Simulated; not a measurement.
# C4B4La2, PBE: a self-consistent calculation at fixed positions

Program: an electronic-structure code (development build), plane waves with its own PAW datasets. The cell is a known structure type with other elements put in, then strained and with its atoms displaced. It was generated, and needn't be a real material.

## Input

Lengths are in Å, energies in eV and positions fractional. Keys for the starting density, mixing and convergence are left out.

```yaml
crystal:
  lattice:
    - [5.533192, 0.089232, 0.047345]
    - [0.089232, 5.347958, 0.001623]
    - [0.03313, 0.001136, 3.801762]
  atoms:
    - { symbol: C, position: [0.155845, 0.657616, 0.496686] }
    - { symbol: C, position: [0.341589, 0.160805, 0.482366] }
    - { symbol: C, position: [0.83194, 0.347165, 0.498936] }
    - { symbol: C, position: [0.657033, 0.843906, 0.504361] }
    - { symbol: B, position: [0.359658, 0.865169, 0.504212] }
    - { symbol: B, position: [0.14461, 0.363246, 0.508691] }
    - { symbol: B, position: [0.643114, 0.134692, 0.499069] }
    - { symbol: B, position: [0.862582, 0.632562, 0.497975] }
    - { symbol: La, position: [0.001463, 0.002077, 0.005121] }
    - { symbol: La, position: [0.50556, 0.491988, 0.024099] }
kpoints:
  mp_grid: { grid: [3, 4, 5], shift: [0.5, 0.0, 0.0] }
magnetization:
  spin_polarized: false
scf:
  occupations: { method: fermi_dirac, width: 0.0392 }
  lower_state_search: "off"
hamiltonian:
  pseudopotentials: { kind: paw }
  xc: pbe
basis:
  ecutwfc: 420
```

## Result

- Free energy: -14131.4087 eV per cell, -1413.1409 eV per atom (its zero depends on the PAW datasets)
- Energy extrapolated to zero smearing: -14131.4032 eV per cell
- Valence electrons: 50
- k-points at the start of the run: 31
- Spin: not polarised

Electrons near each atom are the smooth valence density's integral over a sphere (radii in Å: C 1.06, B 1.15, La 1.40). The spheres may overlap, only waves up to 11 Å⁻¹ are summed, and the values aren't ionic charges.

| Atom | Electrons |
|---|---|
| C 1 | 4.23 |
| C 2 | 4.29 |
| C 3 | 4.25 |
| C 4 | 4.25 |
| B 5 | 3.64 |
| B 6 | 3.71 |
| B 7 | 3.73 |
| B 8 | 3.78 |
| La 9 | 8.34 |
| La 10 | 8.36 |

Long-wave Fourier components of the smooth valence density, as its integral over the cell times exp(-iG·r), in electrons:

| h k l | d, Å | Re | Im |
|---|---|---|---|
| 1 0 0 | 5.530 | -0.15 | 0.29 |
| 0 1 0 | 5.346 | -0.11 | -0.52 |
| 1 1 0 | 3.908 | 5.03 | 0.12 |
| 0 0 1 | 3.801 | -7.79 | -1.28 |
| 1 -1 0 | 3.782 | 4.69 | -0.72 |
| 1 0 1 | 3.158 | -0.04 | 0.66 |
| 1 0 -1 | 3.108 | 0.33 | -0.59 |
| 0 1 1 | 3.098 | -0.12 | 0.18 |
| 0 1 -1 | 3.098 | 0.41 | -0.67 |
| 2 0 0 | 2.765 | 1.91 | -0.45 |
| 1 1 1 | 2.742 | 11.4 | -0.65 |
| 1 1 -1 | 2.708 | 11.0 | 0.36 |
| 1 -1 1 | 2.697 | 10.6 | -0.70 |
| 0 2 0 | 2.673 | 2.36 | 0.32 |

This state isn't known to be the ground state.
